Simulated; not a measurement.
# Zr2Mo4Ag2CdMg, r2SCAN: a self-consistent calculation at fixed positions

Program: an electronic-structure code (development build), plane waves with its own PAW datasets. The cell is a stack of two films. It was generated, and needn't be a real material.

## Input

Lengths are in Å, energies in eV and positions fractional. Keys for the starting density, mixing and convergence are left out.

```yaml
crystal:
  lattice:
    - [5.295148, -0.074739, 0.083596]
    - [2.582848, 4.205893, 0.007401]
    - [0.154948, -0.073618, 9.313259]
  atoms:
    - { symbol: Zr, position: [0.365294, 0.103664, 0.118341] }
    - { symbol: Zr, position: [0.713948, 0.462792, 0.221772] }
    - { symbol: Mo, position: [0.211308, 0.975316, 0.424895] }
    - { symbol: Mo, position: [0.208425, 0.467062, 0.423375] }
    - { symbol: Mo, position: [0.652061, 0.990709, 0.449796] }
    - { symbol: Mo, position: [0.006634, 0.808646, 0.181025] }
    - { symbol: Ag, position: [0.665931, 0.368944, 0.619059] }
    - { symbol: Ag, position: [0.347572, 0.09285, 0.797769] }
    - { symbol: Cd, position: [0.625045, 0.411343, 0.899338] }
    - { symbol: Mg, position: [0.949877, 0.772695, 0.725044] }
kpoints:
  mp_grid: { grid: [4, 4, 2], shift: [0.0, 0.0, 0.5] }
magnetization:
  spin_polarized: false
scf:
  occupations: { method: fermi_dirac }
  lower_state_search: "off"
hamiltonian:
  pseudopotentials: { kind: paw }
  xc: r2scan
basis:
  ecutwfc: 500
```

## Result

- Free energy: -53657.9091 eV per cell, -5365.7909 eV per atom (its zero depends on the PAW datasets)
- Energy extrapolated to zero smearing: -53657.7688 eV per cell
- Valence electrons: 148
- k-points at the start of the run: 16
- Spin: not polarised

Electrons near each atom are the smooth valence density's integral over a sphere (radii in Å: Zr 1.40, Mo 1.40, Ag 1.40, Cd 1.40, Mg 1.40). The spheres may overlap, only waves up to 11 Å⁻¹ are summed, and the values aren't ionic charges.

| Atom | Electrons |
|---|---|
| Zr 1 | 9.99 |
| Zr 2 | 10.04 |
| Mo 3 | 12.97 |
| Mo 4 | 13.09 |
| Mo 5 | 13.04 |
| Mo 6 | 12.64 |
| Ag 7 | 18.23 |
| Ag 8 | 18.01 |
| Cd 9 | 18.76 |
| Mg 10 | 8.84 |

Long-wave Fourier components of the smooth valence density, as its integral over the cell times exp(-iG·r), in electrons:

| h k l | d, Å | Re | Im |
|---|---|---|---|
| 0 0 1 | 9.309 | -14.2 | 4.03 |
| 0 0 2 | 4.654 | -8.16 | 10.6 |
| 1 0 0 | 4.549 | -18.7 | 4.60 |
| 1 1 0 | 4.432 | 7.73 | 3.63 |
| 0 1 0 | 4.242 | 2.35 | -17.5 |
| 1 0 1 | 4.146 | -15.6 | -15.2 |
| 1 1 1 | 4.031 | 5.35 | -4.14 |
| 1 0 -1 | 4.031 | 3.18 | 18.5 |
| 1 1 -1 | 3.973 | -3.62 | -13.7 |
| 0 1 -1 | 3.882 | -20.1 | 2.35 |
| 0 1 1 | 3.838 | 11.0 | -7.01 |
| 1 0 2 | 3.313 | 5.55 | -9.78 |
| 1 1 2 | 3.240 | 10.8 | -5.98 |
| 1 0 -2 | 3.197 | -24.6 | 11.3 |

This state isn't known to be the ground state.
